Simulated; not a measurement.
# Zn7Se8, r2SCAN: a self-consistent calculation at fixed positions

Program: an electronic-structure code (development build), plane waves with its own PAW datasets. The cell is a crystal's, with a point defect. It was generated, and needn't be a real material.

## Input

Lengths are in Å, energies in eV and positions fractional. Keys for the starting density, mixing and convergence are left out.

```yaml
crystal:
  lattice:
    - [0.0, 5.69567796, 5.69567796]
    - [5.69567796, 0.0, 5.69567796]
    - [5.69567796, 5.69567796, 0.0]
  atoms:
    - { symbol: Zn, position: [0.0, 0.0, 0.5] }
    - { symbol: Zn, position: [0.0, 0.5, 0.0] }
    - { symbol: Zn, position: [0.0, 0.5, 0.5] }
    - { symbol: Zn, position: [0.5, 0.0, 0.0] }
    - { symbol: Zn, position: [0.5, 0.0, 0.5] }
    - { symbol: Zn, position: [0.5, 0.5, 0.0] }
    - { symbol: Zn, position: [0.5, 0.5, 0.5] }
    - { symbol: Se, position: [0.124313374, 0.124313374, 0.124313374], spin: 0.25 }
    - { symbol: Se, position: [0.124313374, 0.124313374, 0.627059879], spin: 0.25 }
    - { symbol: Se, position: [0.124313374, 0.627059879, 0.124313374], spin: 0.25 }
    - { symbol: Se, position: [0.125, 0.625, 0.625] }
    - { symbol: Se, position: [0.627059879, 0.124313374, 0.124313374], spin: 0.25 }
    - { symbol: Se, position: [0.625, 0.125, 0.625] }
    - { symbol: Se, position: [0.625, 0.625, 0.125] }
    - { symbol: Se, position: [0.625, 0.625, 0.625] }
kpoints:
  mp_grid: { grid: [3, 3, 3], shift: [0.0, 0.0, 0.0] }
magnetization:
  spin_polarized: true
scf:
  occupations: { method: gaussian, width: 0.0168 }
hamiltonian:
  pseudopotentials: { kind: paw }
  xc: r2scan
basis:
  ecutwfc: 500
total_charge: -1
```

## Result

- Free energy: -67108.9346 eV per cell, -4473.9290 eV per atom (its zero depends on the PAW datasets)
- Energy extrapolated to zero smearing: -67108.9336 eV per cell
- Valence electrons: 213
- k-points at the start of the run: 4
- Spin: collinear

Electrons near each atom are the smooth valence density's integral over a sphere (radii in Å: Zn 1.40, Se 1.40). The spheres may overlap, only waves up to 11 Å⁻¹ are summed, and the values aren't ionic charges. The spin moments are the program's own, from other spheres that don't overlap.

| Atom | Electrons | Spin moment, μB |
|---|---|---|
| Zn 1 | 11.31 | 0.01 |
| Zn 2 | 11.31 | 0.01 |
| Zn 3 | 11.31 | 0.01 |
| Zn 4 | 11.31 | 0.01 |
| Zn 5 | 11.31 | 0.01 |
| Zn 6 | 11.31 | 0.01 |
| Zn 7 | 11.33 | 0.00 |
| Se 8 | 15.08 | 0.14 |
| Se 9 | 15.08 | 0.14 |
| Se 10 | 15.08 | 0.14 |
| Se 11 | 15.21 | 0.01 |
| Se 12 | 15.08 | 0.14 |
| Se 13 | 15.21 | 0.01 |
| Se 14 | 15.21 | 0.01 |
| Se 15 | 15.21 | 0.01 |

Long-wave Fourier components of the smooth valence density, as its integral over the cell times exp(-iG·r), in electrons:

| h k l | d, Å | Re | Im |
|---|---|---|---|
| 1 1 1 | 6.577 | -10.5 | -0.15 |
| 0 0 1 | 6.577 | -10.5 | 0.15 |
| 0 1 0 | 6.577 | -10.5 | 0.15 |
| 1 0 0 | 6.577 | -10.5 | 0.15 |
| 0 1 1 | 5.696 | -10.1 | 0.00 |
| 1 0 1 | 5.696 | -10.1 | 0.00 |
| 1 1 0 | 5.696 | -10.1 | 0.00 |
| 1 1 2 | 4.027 | -9.47 | 0.00 |
| 1 2 1 | 4.027 | -9.47 | 0.00 |
| 1 -1 0 | 4.027 | -9.47 | 0.00 |
| 2 1 1 | 4.027 | -9.47 | 0.00 |
| 0 1 -1 | 4.027 | -9.47 | 0.00 |
| 1 0 -1 | 4.027 | -9.47 | 0.00 |
| 2 2 1 | 3.435 | -8.86 | 0.00 |

This state isn't known to be the ground state.
